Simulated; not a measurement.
# Cl4Se3Nb2, a composed functional: a self-consistent calculation at fixed positions

Program: an electronic-structure code (development build), plane waves with its own PAW datasets. The cell is a crystal's, with a point defect. It was generated, and needn't be a real material.

## Input

Lengths are in Å, energies in eV and positions fractional. Keys for the starting density, mixing and convergence are left out.

```yaml
crystal:
  lattice:
    - [5.891426, 0.009494, 0.015033]
    - [-2.933156, 5.81169, -0.085587]
    - [-2.434455, 1.725395, 6.056534]
  atoms:
    - { symbol: Cl, position: [0.580135, 0.353313, 0.190584] }
    - { symbol: Cl, position: [0.441366, 0.646981, 0.804445] }
    - { symbol: Se, position: [0.06975, 0.866042, 0.342549] }
    - { symbol: Cl, position: [0.150622, 0.496308, 0.204671] }
    - { symbol: Cl, position: [0.855333, 0.505645, 0.7738] }
    - { symbol: Se, position: [0.27042, 0.051555, 0.872769] }
    - { symbol: Se, position: [0.787589, 0.992052, 0.114445] }
    - { symbol: Nb, position: [0.15483, 0.25105, 0.013017] }
    - { symbol: Nb, position: [0.903492, 0.725129, 0.03064] }
kpoints:
  mp_grid: { grid: [4, 3, 3], shift: [0.0, 0.5, 0.5] }
magnetization:
  spin_polarized: false
scf:
  occupations: { method: fermi_dirac }
  lower_state_search: "off"
hamiltonian:
  pseudopotentials: { kind: paw }
  xc: { exchange: b88, correlation: vwn5 }
basis:
  ecutwfc: 420
```

## Result

- Free energy: -30191.9847 eV per cell, -3354.6650 eV per atom (its zero depends on the PAW datasets)
- Energy extrapolated to zero smearing: -30191.9627 eV per cell
- Valence electrons: 102
- k-points at the start of the run: 19
- Spin: not polarised

Electrons near each atom are the smooth valence density's integral over a sphere (radii in Å: Cl 1.28, Se 1.40, Nb 1.40). The spheres may overlap, only waves up to 11 Å⁻¹ are summed, and the values aren't ionic charges.

| Atom | Electrons |
|---|---|
| Cl 1 | 6.49 |
| Cl 2 | 6.35 |
| Se 3 | 15.61 |
| Cl 4 | 6.50 |
| Cl 5 | 6.32 |
| Se 6 | 15.34 |
| Se 7 | 15.89 |
| Nb 8 | 11.99 |
| Nb 9 | 11.84 |

Long-wave Fourier components of the smooth valence density, as its integral over the cell times exp(-iG·r), in electrons:

| h k l | d, Å | Re | Im |
|---|---|---|---|
| 0 0 1 | 6.085 | 40.9 | -13.8 |
| 0 1 0 | 5.615 | 16.7 | 6.66 |
| 1 0 0 | 5.126 | 24.4 | -8.26 |
| 1 -1 -1 | 4.896 | 9.47 | 9.76 |
| 0 1 1 | 4.799 | 12.8 | -15.5 |
| 1 -1 0 | 4.737 | 18.7 | -16.6 |
| 1 0 -1 | 4.450 | -4.15 | 16.0 |
| 0 1 -1 | 3.675 | 3.08 | -1.03 |
| 1 0 1 | 3.544 | 13.7 | -13.0 |
| 1 -1 -2 | 3.281 | -17.1 | 3.82 |
| 1 1 0 | 3.245 | -1.29 | 6.21 |
| 1 -2 -1 | 3.221 | -3.32 | 1.94 |
| 1 -1 1 | 3.140 | 15.2 | 0.24 |
| 0 0 2 | 3.043 | -1.75 | 5.27 |

This state isn't known to be the ground state.
